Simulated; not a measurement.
# Bi4Fe2, a composed functional: a self-consistent calculation at fixed positions

Program: an electronic-structure code (development build), plane waves with its own PAW datasets. The cell is a crystal's, with a point defect. It was generated, and needn't be a real material.

## Input

Lengths are in Å, energies in eV and positions fractional. Keys for the starting density, mixing and convergence are left out.

```yaml
crystal:
  lattice:
    - [5.721216, 0.05261, 0.076425]
    - [0.059548, 6.574068, -0.021551]
    - [0.042079, -0.010483, 3.171997]
  atoms:
    - { symbol: Bi, position: [0.014459, 0.981101, 0.984424] }
    - { symbol: Fe, position: [0.513059, 0.484375, 0.478527] }
    - { symbol: Bi, position: [0.173968, 0.358976, 0.993918] }
    - { symbol: Bi, position: [0.817444, 0.624202, 0.017524] }
    - { symbol: Fe, position: [0.695842, 0.142786, 0.519461] }
    - { symbol: Bi, position: [0.314915, 0.851225, 0.500093] }
kpoints:
  mp_grid: { grid: [3, 3, 6], shift: [0.5, 0.5, 0.0] }
magnetization:
  spin_polarized: false
scf:
  occupations: { method: cold, width: 0.1701 }
  lower_state_search: "off"
hamiltonian:
  pseudopotentials: { kind: paw }
  xc: { exchange: slater, correlation: pbe }
basis:
  ecutwfc: 420
```

## Result

- Free energy: -56726.5849 eV per cell, -9454.4308 eV per atom (its zero depends on the PAW datasets)
- Energy extrapolated to zero smearing: -56726.5785 eV per cell
- Valence electrons: 92
- k-points at the start of the run: 28
- Spin: not polarised

Electrons near each atom are the smooth valence density's integral over a sphere (radii in Å: Bi 1.40, Fe 1.40). The spheres may overlap, only waves up to 11 Å⁻¹ are summed, and the values aren't ionic charges.

| Atom | Electrons |
|---|---|
| Bi 1 | 13.62 |
| Fe 2 | 15.93 |
| Bi 3 | 13.13 |
| Bi 4 | 13.22 |
| Fe 5 | 15.44 |
| Bi 6 | 13.34 |

Long-wave Fourier components of the smooth valence density, as the integral over the cell of the density times exp(-iG·r), in electrons:

| h k l | d, Å | Re | Im |
|---|---|---|---|
| 0 1 0 | 6.573 | -2.40 | -2.12 |
| 1 0 0 | 5.719 | -1.32 | 2.77 |
| 1 1 0 | 4.354 | 16.2 | 1.06 |
| 1 -1 0 | 4.276 | 8.47 | -2.81 |
| 0 2 0 | 3.287 | 13.4 | 0.69 |
| 0 0 1 | 3.171 | -6.86 | 0.05 |
| 1 2 0 | 2.872 | 27.5 | 2.03 |
| 0 1 -1 | 2.864 | -4.56 | 0.50 |
| 2 0 0 | 2.860 | -4.64 | -5.22 |
| 0 1 1 | 2.848 | -1.32 | 7.44 |
| 1 -2 0 | 2.827 | -32.3 | 0.60 |
| 1 0 1 | 2.805 | 30.8 | -3.41 |
| 1 0 -1 | 2.742 | 30.4 | -6.49 |
| 2 1 0 | 2.640 | -22.9 | 1.49 |

This state isn't known to be the ground state. Spin polarisation was switched off, and a magnetic state may lie much lower.
